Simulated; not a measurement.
# S8Yb4Cd2Li, PBE: a self-consistent calculation at fixed positions

Program: an electronic-structure code (development build), plane waves with its own PAW datasets. The cell is a crystal's, with a point defect. It was generated, and needn't be a real material.

## Input

Lengths are in Å, energies in eV and positions fractional. Keys for the starting density, mixing and convergence are left out.

```yaml
crystal:
  lattice:
    - [-0.009406, 5.830778, 5.672146]
    - [5.720403, 0.156863, 5.505877]
    - [5.831038, 5.775144, 0.046227]
  atoms:
    - { symbol: S, position: [0.389478, 0.376953, 0.358622] }
    - { symbol: S, position: [0.361286, 0.900616, 0.876898] }
    - { symbol: S, position: [0.353694, 0.365697, 0.887712] }
    - { symbol: S, position: [0.869252, 0.37767, 0.881257] }
    - { symbol: S, position: [0.859408, 0.409299, 0.371244] }
    - { symbol: S, position: [0.883145, 0.850346, 0.860553] }
    - { symbol: S, position: [0.372241, 0.872131, 0.378821] }
    - { symbol: S, position: [0.866432, 0.878985, 0.385359] }
    - { symbol: Yb, position: [0.65454, 0.607138, 0.607695] }
    - { symbol: Yb, position: [0.105106, 0.603043, 0.66046] }
    - { symbol: Yb, position: [0.639922, 0.596068, 0.143062] }
    - { symbol: Yb, position: [0.601667, 0.147888, 0.621458] }
    - { symbol: Cd, position: [0.982817, 0.017781, 0.992683] }
    - { symbol: Cd, position: [0.256223, 0.22006, 0.283114] }
    - { symbol: Li, position: [0.236227, 0.638468, 0.102182] }
kpoints:
  mp_grid: { grid: [3, 3, 3], shift: [0.0, 0.0, 0.5] }
magnetization:
  spin_polarized: false
scf:
  occupations: { method: fermi_dirac }
  lower_state_search: "off"
hamiltonian:
  pseudopotentials: { kind: paw }
  xc: pbe
basis:
  ecutwfc: 420
```

## Result

- Free energy: -79129.6072 eV per cell, -5275.3071 eV per atom (its zero depends on the PAW datasets)
- Energy extrapolated to zero smearing: -79129.2019 eV per cell
- Valence electrons: 187
- k-points at the start of the run: 14
- Spin: not polarised

Electrons near each atom are the smooth valence density's integral over a sphere (radii in Å: S 1.32, Yb 1.40, Cd 1.40, Li 1.40). The spheres may overlap, only waves up to 11 Å⁻¹ are summed, and the values aren't ionic charges.

| Atom | Electrons |
|---|---|
| S 1 | 5.44 |
| S 2 | 5.34 |
| S 3 | 5.30 |
| S 4 | 5.51 |
| S 5 | 5.43 |
| S 6 | 5.33 |
| S 7 | 5.40 |
| S 8 | 5.31 |
| Yb 9 | 21.96 |
| Yb 10 | 21.99 |
| Yb 11 | 21.99 |
| Yb 12 | 21.92 |
| Cd 13 | 18.83 |
| Cd 14 | 18.90 |
| Li 15 | 2.90 |

Long-wave Fourier components of the smooth valence density, as its integral over the cell times exp(-iG·r), in electrons:

| h k l | d, Å | Re | Im |
|---|---|---|---|
| 1 0 0 | 6.659 | -8.75 | 15.5 |
| 1 1 1 | 6.641 | -10.2 | -12.9 |
| 0 0 1 | 6.567 | -13.9 | 11.2 |
| 0 1 0 | 6.400 | -19.7 | 4.31 |
| 0 1 1 | 5.779 | 3.05 | 1.63 |
| 1 0 1 | 5.721 | 8.32 | 4.80 |
| 1 1 0 | 5.562 | -5.01 | -1.68 |
| 1 1 2 | 4.103 | 32.9 | -8.73 |
| 2 1 1 | 4.066 | 31.5 | 0.39 |
| 1 0 -1 | 4.051 | 32.6 | -10.9 |
| 1 -1 0 | 4.029 | 28.2 | -17.7 |
| 1 2 1 | 3.965 | 29.0 | 5.11 |
| 0 1 -1 | 3.914 | 27.2 | 5.76 |
| 0 1 2 | 3.495 | 41.8 | 40.0 |

This state isn't known to be the ground state.
